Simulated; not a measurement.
# Ga2B2Br6, revPBE with spin-orbit coupling: a self-consistent calculation at fixed positions

Program: an electronic-structure code (development build), plane waves with its own PAW datasets. The cell is a known structure type with other elements put in, at an estimated volume. It was generated, and needn't be a real material.

## Input

Lengths are in Å, energies in eV and positions fractional. Keys for the starting density, mixing and convergence are left out.

```yaml
crystal:
  lattice:
    - [3.14798, 5.452451, 0.0]
    - [-3.14798, 5.452451, 0.0]
    - [0.0, -3.634968, 6.519292]
  atoms:
    - { symbol: Ga, position: [0.0, 0.0, 0.0] }
    - { symbol: Ga, position: [0.5, 0.5, 0.5] }
    - { symbol: B, position: [0.25, 0.25, 0.75] }
    - { symbol: B, position: [0.75, 0.75, 0.25] }
    - { symbol: Br, position: [0.55172, 0.94828, 0.75] }
    - { symbol: Br, position: [0.25, 0.55172, 0.75] }
    - { symbol: Br, position: [0.94828, 0.25, 0.75] }
    - { symbol: Br, position: [0.44828, 0.05172, 0.25] }
    - { symbol: Br, position: [0.75, 0.44828, 0.25] }
    - { symbol: Br, position: [0.05172, 0.75, 0.25] }
kpoints:
  mp_grid: { grid: [4, 4, 3], shift: [0.5, 0.5, 0.0] }
magnetization:
  noncollinear: true
  spin_orbit: true
scf:
  occupations: { method: fermi_dirac }
hamiltonian:
  pseudopotentials: { kind: paw_fr }
  xc: revpbe
basis:
  ecutwfc: 420
```

## Result

- Free energy: -24613.0277 eV per cell, -2461.3028 eV per atom (its zero depends on the PAW datasets)
- Energy extrapolated to zero smearing: -24612.9516 eV per cell
- Valence electrons: 74
- k-points at the start of the run: 16
- Spin: spinor wavefunctions, with every site's spin moment under 0.01 μB

Electrons near each atom are the smooth valence density's integral over a sphere (radii in Å: Ga 1.40, B 1.15, Br 1.40). The spheres may overlap, only waves up to 11 Å⁻¹ are summed, and the values aren't ionic charges.

| Atom | Electrons |
|---|---|
| Ga 1 | 11.86 |
| Ga 2 | 11.86 |
| B 3 | 3.28 |
| B 4 | 3.28 |
| Br 5 | 6.31 |
| Br 6 | 6.31 |
| Br 7 | 6.31 |
| Br 8 | 6.31 |
| Br 9 | 6.31 |
| Br 10 | 6.31 |

Long-wave Fourier components of the smooth valence density, as its integral over the cell times exp(-iG·r), in electrons:

| h k l | d, Å | Re | Im |
|---|---|---|---|
| 0 1 -1 | 4.762 | 14.0 | 0.00 |
| 1 0 -1 | 4.762 | 14.0 | 0.00 |
| 1 1 0 | 4.762 | 14.0 | 0.00 |
| 1 1 -2 | 3.640 | 26.0 | 0.00 |
| 0 1 1 | 3.640 | 26.0 | 0.00 |
| 1 0 1 | 3.640 | 26.0 | 0.00 |
| 0 0 2 | 3.260 | -3.01 | 0.00 |
| 1 2 -1 | 3.148 | 12.7 | 0.00 |
| 2 1 -1 | 3.148 | 12.7 | 0.00 |
| 1 -1 0 | 3.148 | 12.7 | 0.00 |
| 1 2 -2 | 2.835 | 12.8 | 0.00 |
| 2 1 -2 | 2.835 | -12.8 | 0.00 |
| 1 2 0 | 2.835 | -12.8 | 0.00 |
| 1 -1 1 | 2.835 | -12.8 | 0.00 |

A later search on this cell and these settings reached a state 13 meV per atom lower, so the state above isn't the ground state.
